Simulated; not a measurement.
# BRh3Dy, LDA +U: a self-consistent calculation at fixed positions

Program: an electronic-structure code (development build), plane waves with its own PAW datasets. The cell is strained, with displaced atoms. It was generated, and needn't be a real material.

## Input

Lengths are in Å, energies in eV and positions fractional. Keys for the starting density, mixing and convergence are left out.

```yaml
crystal:
  lattice:
    - [4.144401, -0.025962, 0.077932]
    - [-0.025962, 4.046703, -0.008785]
    - [0.077932, -0.008785, 3.932824]
  atoms:
    - { symbol: B, position: [0.445541, 0.507808, 0.510263] }
    - { symbol: Rh, position: [0.983666, 0.513163, 0.509835], spin: 1, spin_axis: [0.01981, -0.00223, 0.9998] }
    - { symbol: Rh, position: [0.448664, 0.996746, 0.520144], spin: -1, spin_axis: [0.01981, -0.00223, 0.9998] }
    - { symbol: Rh, position: [0.521441, 0.467979, 0.01132], spin: 1, spin_axis: [0.01981, -0.00223, 0.9998] }
    - { symbol: Dy, position: [0.977239, 0.987316, 0.989851], spin: -5, spin_axis: [0.01981, -0.00223, 0.9998] }
kpoints:
  mp_grid: { grid: [4, 5, 5], shift: [0.5, 0.5, 0.5] }
magnetization:
  noncollinear: true
  spin_orbit: false
scf:
  occupations: { method: fermi_dirac }
hamiltonian:
  pseudopotentials: { kind: paw }
  xc: lda
  hubbard:
    projectors: all-electron-ortho-atomic
    sites: [{ species: Dy, l: f, u_eff: 7.28 }]
basis:
  ecutwfc: 420
```

## Result

- Free energy: -29378.4578 eV per cell, -5875.6916 eV per atom (its zero depends on the PAW datasets)
- Energy extrapolated to zero smearing: -29378.4097 eV per cell
- Valence electrons: 74
- k-points at the start of the run: 100
- Spin: spinor wavefunctions
- Total spin moment of the cell: about (-0.1, 0.0, -5.0) μB

Electrons near each atom are the smooth valence density's integral over a sphere (radii in Å: B 1.15, Rh 1.40, Dy 1.40). The spheres may overlap, only waves up to 11 Å⁻¹ are summed, and the values aren't ionic charges. The spin moments are the program's own, under a smooth weight round each atom that overlaps its neighbours', so an atom can show some of a neighbour's spin and they needn't add up to the total.

| Atom | Electrons | Spin moment (x, y, z), μB |
|---|---|---|
| B 1 | 3.88 | 0.00, 0.00, 0.01 |
| Rh 2 | 16.76 | 0.00, 0.00, 0.02 |
| Rh 3 | 16.77 | 0.00, 0.00, 0.02 |
| Rh 4 | 16.81 | 0.00, 0.00, 0.02 |
| Dy 5 | 18.13 | -0.10, 0.01, -4.86 |

Eigenvalues of the Hubbard occupation matrices (spin and orbital together):

- Dy 5 4f: 0.01 0.01 0.01 0.01 0.01 1.00 1.00 1.00 1.00 1.00 1.00 1.00 1.00 1.00

Long-wave Fourier components of the smooth valence density, as its integral over the cell times exp(-iG·r), in electrons:

| h k l | d, Å | Re | Im |
|---|---|---|---|
| 1 0 0 | 4.142 | 0.73 | 0.42 |
| 0 1 0 | 4.046 | 0.32 | 0.04 |
| 0 0 1 | 3.931 | 0.16 | 2.58 |
| 1 -1 0 | 2.913 | 3.02 | -7.18 |
| 1 0 1 | 2.908 | 2.80 | 6.67 |
| 1 1 0 | 2.876 | 3.28 | 0.07 |
| 0 1 -1 | 2.825 | 3.52 | -4.25 |
| 0 1 1 | 2.814 | 2.93 | -0.14 |
| 1 0 -1 | 2.798 | 1.99 | 4.82 |
| 1 -1 1 | 2.375 | 33.7 | 0.15 |
| 1 1 1 | 2.348 | 33.6 | 4.03 |
| 1 -1 -1 | 2.307 | 32.3 | 2.85 |
| 1 1 -1 | 2.295 | 32.2 | 6.69 |
| 2 0 0 | 2.071 | 28.1 | 6.66 |

This state isn't known to be the ground state. An open f shell has many self-consistent states, and a run often ends in a higher one.
